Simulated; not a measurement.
# KCdO5N3, a composed functional: a self-consistent calculation at fixed positions

Program: an electronic-structure code (development build), plane waves with its own PAW datasets. The cell is a crystal's, with a point defect. It was generated, and needn't be a real material.

## Input

Lengths are in Å, energies in eV and positions fractional. Keys for the starting density, mixing and convergence are left out.

```yaml
crystal:
  lattice:
    - [3.782268, 2.183039, 3.048384]
    - [-3.709037, 2.131881, 2.993898]
    - [-0.007689, -4.402837, 3.084437]
  atoms:
    - { symbol: K, position: [0.627768, 0.661893, 0.656777] }
    - { symbol: Cd, position: [0.121715, 0.12203, 0.102736] }
    - { symbol: O, position: [0.951972, 0.134818, 0.705665] }
    - { symbol: O, position: [0.703085, 0.930898, 0.175785] }
    - { symbol: "N", position: [0.125345, 0.167022, 0.573423] }
    - { symbol: "N", position: [0.588683, 0.143625, 0.184983] }
    - { symbol: "N", position: [0.174322, 0.561887, 0.108874] }
    - { symbol: O, position: [0.299504, 0.137706, 0.680348] }
    - { symbol: O, position: [0.711783, 0.321903, 0.186388] }
    - { symbol: O, position: [0.171995, 0.704313, 0.303529] }
kpoints:
  mp_grid: { grid: [4, 4, 4], shift: [0.0, 0.0, 0.0] }
magnetization:
  spin_polarized: false
scf:
  occupations: { method: gaussian, width: 0.0587 }
  lower_state_search: "off"
hamiltonian:
  pseudopotentials: { kind: paw }
  xc:
    exchange: { pbe: { weight: 1.0, kappa: 0.72, mu: 0.1334 } }
    correlation: pbesol
basis:
  ecutwfc: 420
```

## Result

- Free energy: -13644.5421 eV per cell, -1364.4542 eV per atom (its zero depends on the PAW datasets)
- Energy extrapolated to zero smearing: -13644.5301 eV per cell
- Valence electrons: 74
- k-points at the start of the run: 36
- Spin: not polarised

Electrons near each atom are the smooth valence density's integral over a sphere (radii in Å: K 1.40, Cd 1.40, O 0.95, N 1.02). The spheres may overlap, only waves up to 11 Å⁻¹ are summed, and the values aren't ionic charges.

| Atom | Electrons |
|---|---|
| K 1 | 7.77 |
| Cd 2 | 18.68 |
| O 3 | 6.17 |
| O 4 | 5.92 |
| N 5 | 7.00 |
| N 6 | 6.46 |
| N 7 | 5.10 |
| O 8 | 6.37 |
| O 9 | 6.22 |
| O 10 | 5.81 |

Long-wave Fourier components of the smooth valence density, as its integral over the cell times exp(-iG·r), in electrons:

| h k l | d, Å | Re | Im |
|---|---|---|---|
| 0 0 1 | 5.375 | 10.1 | -14.2 |
| 1 0 0 | 5.325 | 12.1 | -9.33 |
| 0 1 0 | 5.221 | 17.5 | -16.8 |
| 1 0 -1 | 3.799 | 8.34 | 0.40 |
| 1 0 1 | 3.768 | 4.52 | -7.31 |
| 0 1 -1 | 3.754 | 8.22 | -5.12 |
| 1 -1 0 | 3.745 | 15.1 | 4.59 |
| 0 1 1 | 3.737 | 4.54 | -11.1 |
| 1 1 0 | 3.712 | 1.92 | -15.5 |
| 1 -1 -1 | 3.077 | 2.15 | -10.3 |
| 1 -1 1 | 3.069 | 0.33 | 13.4 |
| 1 1 -1 | 3.067 | -9.27 | 5.19 |
| 1 1 1 | 3.042 | 12.1 | -5.54 |
| 0 0 2 | 2.688 | -12.2 | -32.0 |

This state isn't known to be the ground state.
